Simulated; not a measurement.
# Ru2TmSi2, r2SCAN: a self-consistent calculation at fixed positions

Program: an electronic-structure code (development build), plane waves with its own PAW datasets. The cell is a known structure type with other elements put in, then strained and with its atoms displaced. It was generated, and needn't be a real material.

## Input

Lengths are in Å, energies in eV and positions fractional. Keys for the starting density, mixing and convergence are left out.

```yaml
crystal:
  lattice:
    - [0.020385, 4.160087, 0.079525]
    - [4.267287, 0.020385, -0.099227]
    - [2.257425, 1.999201, -4.910524]
  atoms:
    - { symbol: Ru, position: [0.771562, 0.232502, 0.482633] }
    - { symbol: Ru, position: [0.22484, 0.735735, 0.466664] }
    - { symbol: Tm, position: [0.010035, 0.964524, 0.984261] }
    - { symbol: Si, position: [0.372121, 0.392788, 0.203844] }
    - { symbol: Si, position: [0.643442, 0.653215, 0.782509] }
kpoints:
  mp_grid: { grid: [5, 5, 4], shift: [0.0, 0.0, 0.0] }
magnetization:
  spin_polarized: false
scf:
  occupations: { method: fermi_dirac, width: 0.0187 }
  lower_state_search: standard
hamiltonian:
  pseudopotentials: { kind: paw }
  xc: r2scan
basis:
  ecutwfc: 500
```

## Result

- Free energy: -25983.3845 eV per cell, -5196.6769 eV per atom (its zero depends on the PAW datasets)
- Energy extrapolated to zero smearing: -25983.3726 eV per cell
- Valence electrons: 63
- k-points at the start of the run: 51
- Spin: not polarised

Electrons near each atom are the smooth valence density's integral over a sphere (radii in Å: Ru 1.40, Tm 1.40, Si 1.40). The spheres may overlap, only waves up to 11 Å⁻¹ are summed, and the values aren't ionic charges.

| Atom | Electrons |
|---|---|
| Ru 1 | 15.27 |
| Ru 2 | 15.19 |
| Tm 3 | 20.87 |
| Si 4 | 3.97 |
| Si 5 | 3.92 |

Long-wave Fourier components of the smooth valence density, as the integral over the cell of the density times exp(-iG·r), in electrons:

| h k l | d, Å | Re | Im |
|---|---|---|---|
| 0 0 1 | 4.894 | -5.36 | -2.20 |
| 0 1 1 | 3.978 | 14.6 | 6.35 |
| 1 0 0 | 3.880 | 18.8 | -0.96 |
| 0 1 0 | 3.844 | 15.1 | 4.37 |
| 1 0 1 | 3.776 | 9.93 | -0.13 |
| 1 1 1 | 2.993 | -1.04 | -1.40 |
| 1 -1 0 | 2.961 | -1.70 | -2.51 |
| 0 1 2 | 2.651 | 12.2 | 5.32 |
| 1 0 -1 | 2.615 | 13.4 | -2.18 |
| 1 -1 -1 | 2.603 | 29.7 | -9.47 |
| 1 1 2 | 2.560 | 28.5 | 11.5 |
| 1 1 0 | 2.547 | 29.9 | 4.13 |
| 0 1 -1 | 2.535 | 13.6 | 1.68 |
| 1 0 2 | 2.521 | 17.9 | 3.19 |

This state isn't known to be the ground state. Spin polarisation was switched off, and a magnetic state may lie much lower.
